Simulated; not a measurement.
# S4Cs2Fe2, PBE: a self-consistent calculation at fixed positions

Program: an electronic-structure code (development build), plane waves with its own PAW datasets. The cell is disordered. It was generated, and needn't be a real material.

## Input

Lengths are in Å, energies in eV and positions fractional. Keys for the starting density, mixing and convergence are left out.

```yaml
crystal:
  lattice:
    - [6.01968, -0.960432, -0.013798]
    - [-0.35643, 6.467286, -0.969536]
    - [0.166488, 0.206242, 5.99647]
  atoms:
    - { symbol: S, position: [0.416413, 0.836945, 0.85148] }
    - { symbol: S, position: [0.406612, 0.127558, 0.117817] }
    - { symbol: Cs, position: [0.698744, 0.478974, 0.822009] }
    - { symbol: Cs, position: [0.229121, 0.691247, 0.342413] }
    - { symbol: Fe, position: [0.026376, 0.204528, 0.051704] }
    - { symbol: Fe, position: [0.766325, 0.989638, 0.623312] }
    - { symbol: S, position: [0.797064, 0.879362, 0.205621] }
    - { symbol: S, position: [0.156146, 0.221028, 0.506093] }
kpoints:
  mp_grid: { grid: [3, 3, 3], shift: [0.0, 0.0, 0.5] }
magnetization:
  spin_polarized: false
scf:
  occupations: { method: fermi_dirac }
  lower_state_search: "off"
hamiltonian:
  pseudopotentials: { kind: paw }
  xc: pbe
basis:
  ecutwfc: 420
```

## Result

- Free energy: -23906.9766 eV per cell, -2988.3721 eV per atom (its zero depends on the PAW datasets)
- Energy extrapolated to zero smearing: -23906.6829 eV per cell
- Valence electrons: 74
- k-points at the start of the run: 14
- Spin: not polarised

Electrons near each atom are the smooth valence density's integral over a sphere (radii in Å: S 1.32, Cs 1.40, Fe 1.40). The spheres may overlap, only waves up to 11 Å⁻¹ are summed, and the values aren't ionic charges.

| Atom | Electrons |
|---|---|
| S 1 | 5.16 |
| S 2 | 5.10 |
| Cs 3 | 6.71 |
| Cs 4 | 6.73 |
| Fe 5 | 15.02 |
| Fe 6 | 15.03 |
| S 7 | 5.11 |
| S 8 | 5.04 |

Long-wave Fourier components of the smooth valence density, as its integral over the cell times exp(-iG·r), in electrons:

| h k l | d, Å | Re | Im |
|---|---|---|---|
| 0 1 0 | 6.363 | 20.4 | -8.41 |
| 0 0 1 | 5.962 | 5.51 | 2.02 |
| 1 0 0 | 5.961 | 10.4 | 7.08 |
| 1 -1 0 | 4.887 | 7.19 | 23.6 |
| 0 1 -1 | 4.621 | -1.96 | -13.0 |
| 1 0 -1 | 4.225 | 18.3 | 1.69 |
| 1 0 1 | 4.206 | -10.3 | -11.8 |
| 0 1 1 | 4.123 | -5.75 | -8.51 |
| 1 1 0 | 3.959 | 0.05 | -4.06 |
| 1 -1 1 | 3.945 | -0.58 | -4.24 |
| 1 -1 -1 | 3.634 | 4.36 | -2.00 |
| 1 1 -1 | 3.416 | 1.63 | -22.8 |
| 1 1 1 | 3.191 | -2.76 | -18.4 |
| 0 2 0 | 3.182 | -1.54 | -4.63 |

This state isn't known to be the ground state.
